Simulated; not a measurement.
# SnHgK2Se4, PBEsol: a self-consistent calculation at fixed positions

Program: an electronic-structure code (development build), plane waves with its own PAW datasets. The cell is strained, with displaced atoms. It was generated, and needn't be a real material.

## Input

Lengths are in Å, energies in eV and positions fractional. Keys for the starting density, mixing and convergence are left out.

```yaml
crystal:
  lattice:
    - [-4.052313, 4.055698, 3.492533]
    - [4.054922, -4.057339, 3.497467]
    - [4.050902, 4.055928, -3.494438]
  atoms:
    - { symbol: Sn, position: [0.508815, 0.51256, 0.004212] }
    - { symbol: Hg, position: [0.984088, 0.988513, 0.977769] }
    - { symbol: K, position: [0.45388, 0.982873, 0.477171] }
    - { symbol: K, position: [0.023273, 0.479045, 0.501484] }
    - { symbol: Se, position: [0.549895, 0.579974, 0.677837] }
    - { symbol: Se, position: [0.413007, 0.062754, 0.93528] }
    - { symbol: Se, position: [0.907833, 0.905394, 0.338502] }
    - { symbol: Se, position: [0.084708, 0.438208, 0.004113] }
kpoints:
  mp_grid: { grid: [4, 4, 3], shift: [0.5, 0.5, 0.5] }
magnetization:
  spin_polarized: false
scf:
  occupations: { method: fermi_dirac, width: 0.0165 }
  lower_state_search: "off"
hamiltonian:
  pseudopotentials: { kind: paw }
  xc: pbesol
basis:
  ecutwfc: 420
```

## Result

- Free energy: -44351.9070 eV per cell, -5543.9884 eV per atom (its zero depends on the PAW datasets)
- Energy extrapolated to zero smearing: -44351.9070 eV per cell
- Valence electrons: 116
- k-points at the start of the run: 24
- Spin: not polarised

Electrons near each atom are the smooth valence density's integral over a sphere (radii in Å: Sn 1.40, Hg 1.40, K 1.40, Se 1.40). The spheres may overlap, only waves up to 11 Å⁻¹ are summed, and the values aren't ionic charges.

| Atom | Electrons |
|---|---|
| Sn 1 | 12.33 |
| Hg 2 | 18.58 |
| K 3 | 7.86 |
| K 4 | 7.84 |
| Se 5 | 15.13 |
| Se 6 | 14.92 |
| Se 7 | 15.00 |
| Se 8 | 14.94 |

Long-wave Fourier components of the smooth valence density, as its integral over the cell times exp(-iG·r), in electrons:

| h k l | d, Å | Re | Im |
|---|---|---|---|
| 1 -1 0 | 5.735 | 25.9 | 3.73 |
| 0 0 1 | 5.733 | 27.8 | 7.10 |
| 0 1 -1 | 5.296 | 1.11 | -1.22 |
| 0 1 0 | 5.295 | 4.98 | 5.84 |
| 1 0 0 | 5.294 | 4.30 | -3.21 |
| 1 0 -1 | 5.292 | 1.00 | 8.92 |
| 1 -1 1 | 4.056 | 12.0 | 0.15 |
| 1 -1 -1 | 4.053 | 8.38 | -0.55 |
| 1 1 -1 | 3.495 | -12.6 | -0.17 |
| 1 -2 1 | 3.221 | 9.48 | -27.6 |
| 1 -2 0 | 3.220 | 5.05 | -39.9 |
| 0 1 -2 | 3.219 | 1.47 | -42.2 |
| 1 0 1 | 3.219 | 8.76 | -31.1 |
| 2 -1 0 | 3.219 | 2.32 | 36.8 |

This state isn't known to be the ground state.
